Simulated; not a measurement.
# O4SiIH3, a composed functional: a self-consistent calculation at fixed positions

Program: an electronic-structure code (development build), plane waves with its own PAW datasets. The system is an isolated atom, molecule or cluster in a periodic box.

## Input

Lengths are in Å, energies in eV and positions fractional. Keys for the starting density, mixing and convergence are left out.

```yaml
crystal:
  lattice:
    - [12.519823, 0.0, 0.0]
    - [0.0, 11.225933, 0.0]
    - [0.0, 0.0, 13.767933]
  atoms:
    - { symbol: O, position: [0.428123117, 0.466100409, 0.435490673] }
    - { symbol: O, position: [0.413438247, 0.370909627, 0.497679432] }
    - { symbol: O, position: [0.332577119, 0.385463302, 0.564036562] }
    - { symbol: O, position: [0.501845088, 0.534772524, 0.479387741] }
    - { symbol: Si, position: [0.598526135, 0.525226823, 0.394853317] }
    - { symbol: I, position: [0.404302558, 0.393712045, 0.69757213] }
    - { symbol: H, position: [0.553275277, 0.540334255, 0.30242787] }
    - { symbol: H, position: [0.652166527, 0.421407997, 0.399009537] }
    - { symbol: H, position: [0.667422881, 0.629090373, 0.40987528] }
kpoints:
  mp_grid: { grid: [1, 1, 1], shift: [0.0, 0.0, 0.0] }
magnetization:
  spin_polarized: false
scf:
  occupations: { method: fermi_dirac }
  lower_state_search: "off"
hamiltonian:
  pseudopotentials: { kind: paw }
  xc: { exchange: { pbe: 0.74, b88: 0.26 }, correlation: lda }
basis:
  ecutwfc: 420
```

## Result

- Free energy: -10571.7196 eV per cell, -1174.6355 eV per atom (its zero depends on the PAW datasets)
- Energy extrapolated to zero smearing: -10571.7195 eV per cell
- Valence electrons: 48
- k-points at the start of the run: 1
- Spin: not polarised

Electrons near each atom are the smooth valence density's integral over a sphere (radii in Å: O 0.95, Si 1.40, I 1.40, H 0.66). The spheres may overlap, only waves up to 11 Å⁻¹ are summed, and the values aren't ionic charges.

| Atom | Electrons |
|---|---|
| O 1 | 5.97 |
| O 2 | 5.92 |
| O 3 | 5.73 |
| O 4 | 5.98 |
| Si 5 | 4.87 |
| I 6 | 15.05 |
| H 7 | 0.80 |
| H 8 | 0.83 |
| H 9 | 0.76 |

Long-wave Fourier components of the smooth valence density, as its integral over the cell times exp(-iG·r), in electrons:

| h k l | d, Å | Re | Im |
|---|---|---|---|
| 0 0 1 | 13.768 | -32.9 | 10.4 |
| 1 0 0 | 12.520 | -37.6 | -15.9 |
| 0 1 0 | 11.226 | -38.6 | -17.0 |
| 1 0 1 | 9.263 | 37.6 | 2.31 |
| 1 0 -1 | 9.263 | 13.9 | 17.3 |
| 0 1 1 | 8.700 | 37.8 | 3.34 |
| 0 1 -1 | 8.700 | 15.9 | 16.6 |
| 1 1 0 | 8.358 | 18.5 | 24.2 |
| 1 -1 0 | 8.358 | 42.7 | -0.76 |
| 1 1 1 | 7.145 | -30.7 | -15.3 |
| 1 1 -1 | 7.145 | 3.53 | -13.1 |
| 1 -1 1 | 7.145 | -29.8 | 10.1 |
| 1 -1 -1 | 7.145 | -28.4 | -10.6 |
| 0 0 2 | 6.884 | 7.54 | -2.45 |

This state isn't known to be the ground state.
